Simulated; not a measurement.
# Sr2Zr2O6, PBE: a self-consistent calculation at fixed positions

Program: an electronic-structure code (development build), plane waves with its own PAW datasets. The cell is strained, with displaced atoms. It was generated, and needn't be a real material.

## Input

Lengths are in Å, energies in eV and positions fractional. Keys for the starting density, mixing and convergence are left out.

```yaml
crystal:
  lattice:
    - [8.023985, -0.020033, -0.01142]
    - [-0.010016, 4.179752, -0.005178]
    - [-0.00571, -0.005178, 4.005842]
  atoms:
    - { symbol: Sr, position: [0.993681, 0.013101, 0.994993] }
    - { symbol: Sr, position: [0.513292, 0.997644, 0.98041] }
    - { symbol: Zr, position: [0.248191, 0.506957, 0.5136] }
    - { symbol: Zr, position: [0.74581, 0.500601, 0.485526] }
    - { symbol: O, position: [0.255951, 0.518001, 0.014721] }
    - { symbol: O, position: [0.751412, 0.509218, 0.963097] }
    - { symbol: O, position: [0.99525, 0.515107, 0.487383] }
    - { symbol: O, position: [0.506367, 0.516142, 0.510515] }
    - { symbol: O, position: [0.247616, 0.010447, 0.51301] }
    - { symbol: O, position: [0.741537, 0.006847, 0.504909] }
kpoints:
  mp_grid: { grid: [3, 4, 5], shift: [0.5, 0.5, 0.0] }
magnetization:
  spin_polarized: false
scf:
  occupations: { method: fermi_dirac }
  lower_state_search: "off"
hamiltonian:
  pseudopotentials: { kind: paw }
  xc: pbe
basis:
  ecutwfc: 420
```

## Result

- Free energy: -18877.3994 eV per cell, -1887.7399 eV per atom (its zero depends on the PAW datasets)
- Energy extrapolated to zero smearing: -18877.3994 eV per cell
- Valence electrons: 80
- k-points at the start of the run: 30
- Spin: not polarised

Electrons near each atom are the smooth valence density's integral over a sphere (radii in Å: Sr 1.40, Zr 1.40, O 0.95). The spheres may overlap, only waves up to 11 Å⁻¹ are summed, and the values aren't ionic charges.

| Atom | Electrons |
|---|---|
| Sr 1 | 8.00 |
| Sr 2 | 8.02 |
| Zr 3 | 10.76 |
| Zr 4 | 11.06 |
| O 5 | 5.80 |
| O 6 | 5.83 |
| O 7 | 5.79 |
| O 8 | 5.82 |
| O 9 | 5.74 |
| O 10 | 5.76 |

Long-wave Fourier components of the smooth valence density, as its integral over the cell times exp(-iG·r), in electrons:

| h k l | d, Å | Re | Im |
|---|---|---|---|
| 1 0 0 | 8.024 | -0.53 | 1.46 |
| 0 1 0 | 4.180 | -13.8 | 1.33 |
| 2 0 0 | 4.012 | -13.7 | -1.46 |
| 0 0 1 | 4.006 | -13.7 | 2.17 |
| 1 -1 0 | 3.714 | -0.40 | 0.90 |
| 1 1 0 | 3.700 | 0.47 | -0.31 |
| 1 0 -1 | 3.588 | 0.41 | 1.39 |
| 1 0 1 | 3.580 | 0.00 | -1.02 |
| 2 -1 0 | 2.901 | 11.3 | -0.94 |
| 0 1 -1 | 2.896 | 11.3 | -0.86 |
| 0 1 1 | 2.888 | 11.3 | 0.47 |
| 2 1 0 | 2.887 | 11.2 | -0.85 |
| 2 0 -1 | 2.839 | 10.8 | 1.63 |
| 2 0 1 | 2.831 | 11.0 | 0.67 |

This state isn't known to be the ground state.
